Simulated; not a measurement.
# Os4Bi8, PBE: a self-consistent calculation at fixed positions

Program: an electronic-structure code (development build), plane waves with its own PAW datasets. The cell is a known structure type with other elements put in, then strained and with its atoms displaced. It was generated, and needn't be a real material.

## Input

Lengths are in Å, energies in eV and positions fractional. Keys for the starting density, mixing and convergence are left out.

```yaml
crystal:
  lattice:
    - [6.386797, 0.067631, 0.015536]
    - [0.067631, 6.197422, 0.046091]
    - [0.015536, 0.046091, 6.260834]
  atoms:
    - { symbol: Os, position: [0.007573, 0.999396, 0.990342] }
    - { symbol: Os, position: [0.484114, 0.992437, 0.507144] }
    - { symbol: Os, position: [0.500924, 0.498925, 0.99343] }
    - { symbol: Os, position: [0.004737, 0.493713, 0.489664] }
    - { symbol: Bi, position: [0.631204, 0.618637, 0.612948] }
    - { symbol: Bi, position: [0.876429, 0.358201, 0.116002] }
    - { symbol: Bi, position: [0.129888, 0.88121, 0.381666] }
    - { symbol: Bi, position: [0.366321, 0.122659, 0.890454] }
    - { symbol: Bi, position: [0.38144, 0.371541, 0.378376] }
    - { symbol: Bi, position: [0.121335, 0.624513, 0.876159] }
    - { symbol: Bi, position: [0.883766, 0.104772, 0.631075] }
    - { symbol: Bi, position: [0.606504, 0.8719, 0.121603] }
kpoints:
  mp_grid: { grid: [3, 3, 3], shift: [0.5, 0.0, 0.0] }
magnetization:
  spin_polarized: false
scf:
  occupations: { method: fermi_dirac }
  lower_state_search: "off"
hamiltonian:
  pseudopotentials: { kind: paw }
  xc: pbe
basis:
  ecutwfc: 420
```

## Result

- Free energy: -144695.7581 eV per cell, -12057.9798 eV per atom (its zero depends on the PAW datasets)
- Energy extrapolated to zero smearing: -144695.5921 eV per cell
- Valence electrons: 184
- k-points at the start of the run: 14
- Spin: not polarised

Electrons near each atom are the smooth valence density's integral over a sphere (radii in Å: Os 1.40, Bi 1.40). The spheres may overlap, only waves up to 11 Å⁻¹ are summed, and the values aren't ionic charges.

| Atom | Electrons |
|---|---|
| Os 1 | 15.47 |
| Os 2 | 15.31 |
| Os 3 | 15.28 |
| Os 4 | 15.21 |
| Bi 5 | 13.24 |
| Bi 6 | 13.24 |
| Bi 7 | 13.29 |
| Bi 8 | 13.32 |
| Bi 9 | 13.25 |
| Bi 10 | 13.21 |
| Bi 11 | 13.26 |
| Bi 12 | 13.21 |

Long-wave Fourier components of the smooth valence density, as its integral over the cell times exp(-iG·r), in electrons:

| h k l | d, Å | Re | Im |
|---|---|---|---|
| 1 0 0 | 6.386 | 0.06 | -3.93 |
| 0 0 1 | 6.260 | 0.73 | 1.09 |
| 0 1 0 | 6.196 | 2.16 | -0.25 |
| 1 1 0 | 4.495 | 1.19 | -4.64 |
| 1 0 1 | 4.481 | -0.81 | 2.37 |
| 1 0 -1 | 4.460 | 0.69 | -1.97 |
| 0 1 1 | 4.436 | -0.56 | -0.64 |
| 1 -1 0 | 4.400 | 1.49 | -1.31 |
| 0 1 -1 | 4.372 | 1.79 | -3.35 |
| 1 1 1 | 3.676 | 14.9 | 1.35 |
| 1 1 -1 | 3.627 | 17.8 | -1.59 |
| 1 -1 -1 | 3.612 | 13.7 | -1.70 |
| 1 -1 1 | 3.587 | 14.3 | 3.54 |
| 2 0 0 | 3.193 | 40.8 | 0.46 |

This state isn't known to be the ground state.
